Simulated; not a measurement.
# Se2Si2Sb2, a composed functional: a self-consistent calculation at fixed positions

Program: an electronic-structure code (development build), plane waves with its own PAW datasets. The cell is a known structure type with other elements put in, at an estimated volume. It was generated, and needn't be a real material.

## Input

Lengths are in Å, energies in eV and positions fractional. Keys for the starting density, mixing and convergence are left out.

```yaml
crystal:
  lattice:
    - [3.982403, 0.0, 0.0]
    - [0.0, 3.982403, 0.0]
    - [0.0, 0.0, 8.758749]
  atoms:
    - { symbol: Se, position: [0.0, 0.0, 0.0] }
    - { symbol: Se, position: [0.5, 0.5, 0.0] }
    - { symbol: Si, position: [0.0, 0.5, 0.635] }
    - { symbol: Si, position: [0.5, 0.0, 0.365] }
    - { symbol: Sb, position: [0.0, 0.5, 0.284] }
    - { symbol: Sb, position: [0.5, 0.0, 0.716] }
kpoints:
  mp_grid: { grid: [5, 5, 2], shift: [0.0, 0.0, 0.5] }
magnetization:
  spin_polarized: false
scf:
  occupations: { method: fermi_dirac }
  lower_state_search: "off"
hamiltonian:
  pseudopotentials: { kind: paw }
  xc: { exchange: b88, correlation: lda }
basis:
  ecutwfc: 420
```

## Result

- Free energy: -25465.5490 eV per cell, -4244.2582 eV per atom (its zero depends on the PAW datasets)
- Energy extrapolated to zero smearing: -25465.4869 eV per cell
- Valence electrons: 70
- k-points at the start of the run: 6
- Spin: not polarised

Electrons near each atom are the smooth valence density's integral over a sphere (radii in Å: Se 1.40, Si 1.40, Sb 1.40). The spheres may overlap, only waves up to 11 Å⁻¹ are summed, and the values aren't ionic charges.

| Atom | Electrons |
|---|---|
| Se 1 | 14.87 |
| Se 2 | 14.87 |
| Si 3 | 2.98 |
| Si 4 | 2.98 |
| Sb 5 | 13.03 |
| Sb 6 | 13.03 |

Long-wave Fourier components of the smooth valence density, as its integral over the cell times exp(-iG·r), in electrons:

| h k l | d, Å | Re | Im |
|---|---|---|---|
| 0 0 1 | 8.759 | 19.9 | 0.00 |
| 0 0 2 | 4.379 | 5.02 | 0.00 |
| 0 1 1 | 3.625 | 0.00 | 17.5 |
| 0 1 -1 | 3.625 | 0.00 | -17.5 |
| 1 0 1 | 3.625 | 0.00 | -17.5 |
| 1 0 -1 | 3.625 | 0.00 | 17.5 |
| 0 1 2 | 2.946 | 0.00 | -5.29 |
| 0 1 -2 | 2.946 | 0.00 | 5.29 |
| 1 0 2 | 2.946 | 0.00 | 5.29 |
| 1 0 -2 | 2.946 | 0.00 | -5.29 |
| 0 0 3 | 2.920 | 33.3 | 0.00 |
| 1 1 0 | 2.816 | 2.55 | 0.00 |
| 1 -1 0 | 2.816 | 2.55 | 0.00 |
| 1 1 1 | 2.681 | 24.6 | 0.00 |

This state isn't known to be the ground state.
